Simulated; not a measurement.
# La2Nb2F8, PBE: a self-consistent calculation at fixed positions

Program: an electronic-structure code (development build), plane waves with its own PAW datasets. The cell is a known structure type with other elements put in, then strained and with its atoms displaced. It was generated, and needn't be a real material.

## Input

Lengths are in Å, energies in eV and positions fractional. Keys for the starting density, mixing and convergence are left out.

```yaml
crystal:
  lattice:
    - [-0.498827, 0.077246, 5.468878]
    - [5.785718, 0.085143, -0.071411]
    - [2.73112, 5.884323, 2.791403]
  atoms:
    - { symbol: La, position: [0.897786, 0.137819, 0.224902] }
    - { symbol: La, position: [0.089063, 0.846509, 0.781489] }
    - { symbol: Nb, position: [0.36402, 0.613373, 0.277804] }
    - { symbol: Nb, position: [0.64897, 0.410694, 0.714661] }
    - { symbol: F, position: [0.48198, 0.305965, 0.428513] }
    - { symbol: F, position: [0.063705, 0.750621, 0.444377] }
    - { symbol: F, position: [0.507147, 0.703764, 0.549314] }
    - { symbol: F, position: [0.904956, 0.233747, 0.568313] }
    - { symbol: F, position: [0.762844, 0.430609, 0.920161] }
    - { symbol: F, position: [0.316372, 0.12196, 0.910232] }
    - { symbol: F, position: [0.192818, 0.545312, 0.099895] }
    - { symbol: F, position: [0.694345, 0.864244, 0.090287] }
kpoints:
  mp_grid: { grid: [4, 4, 3], shift: [0.0, 0.0, 0.0] }
magnetization:
  spin_polarized: false
scf:
  occupations: { method: fermi_dirac }
  lower_state_search: "off"
hamiltonian:
  pseudopotentials: { kind: paw }
  xc: pbe
basis:
  ecutwfc: 420
```

## Result

- Free energy: -28075.0339 eV per cell, -2339.5862 eV per atom (its zero depends on the PAW datasets)
- Energy extrapolated to zero smearing: -28074.7922 eV per cell
- Valence electrons: 104
- k-points at the start of the run: 26
- Spin: not polarised

Electrons near each atom are the smooth valence density's integral over a sphere (radii in Å: La 1.40, Nb 1.40, F 0.96). The spheres may overlap, only waves up to 11 Å⁻¹ are summed, and the values aren't ionic charges.

| Atom | Electrons |
|---|---|
| La 1 | 8.26 |
| La 2 | 8.25 |
| Nb 3 | 12.04 |
| Nb 4 | 12.06 |
| F 5 | 6.74 |
| F 6 | 6.74 |
| F 7 | 6.74 |
| F 8 | 6.74 |
| F 9 | 6.85 |
| F 10 | 6.78 |
| F 11 | 6.80 |
| F 12 | 6.85 |

Long-wave Fourier components of the smooth valence density, as its integral over the cell times exp(-iG·r), in electrons:

| h k l | d, Å | Re | Im |
|---|---|---|---|
| 0 0 1 | 5.799 | -3.58 | -1.18 |
| 0 1 1 | 5.222 | 13.0 | -0.69 |
| 0 1 0 | 5.088 | -13.7 | 1.33 |
| 1 0 1 | 5.002 | -5.93 | 0.47 |
| 1 0 0 | 4.881 | -4.14 | 2.15 |
| 1 -1 0 | 4.183 | -0.68 | -0.63 |
| 1 1 1 | 3.770 | -0.17 | 0.75 |
| 1 -1 1 | 3.393 | 26.6 | -1.13 |
| 1 -1 -1 | 3.392 | -28.3 | -0.81 |
| 0 1 2 | 3.259 | 6.65 | 1.02 |
| 1 1 2 | 3.225 | -21.4 | 0.48 |
| 1 0 2 | 3.204 | 9.94 | -1.51 |
| 0 1 -1 | 3.161 | -4.33 | -1.40 |
| 1 0 -1 | 3.109 | 11.4 | -0.65 |

This state isn't known to be the ground state.
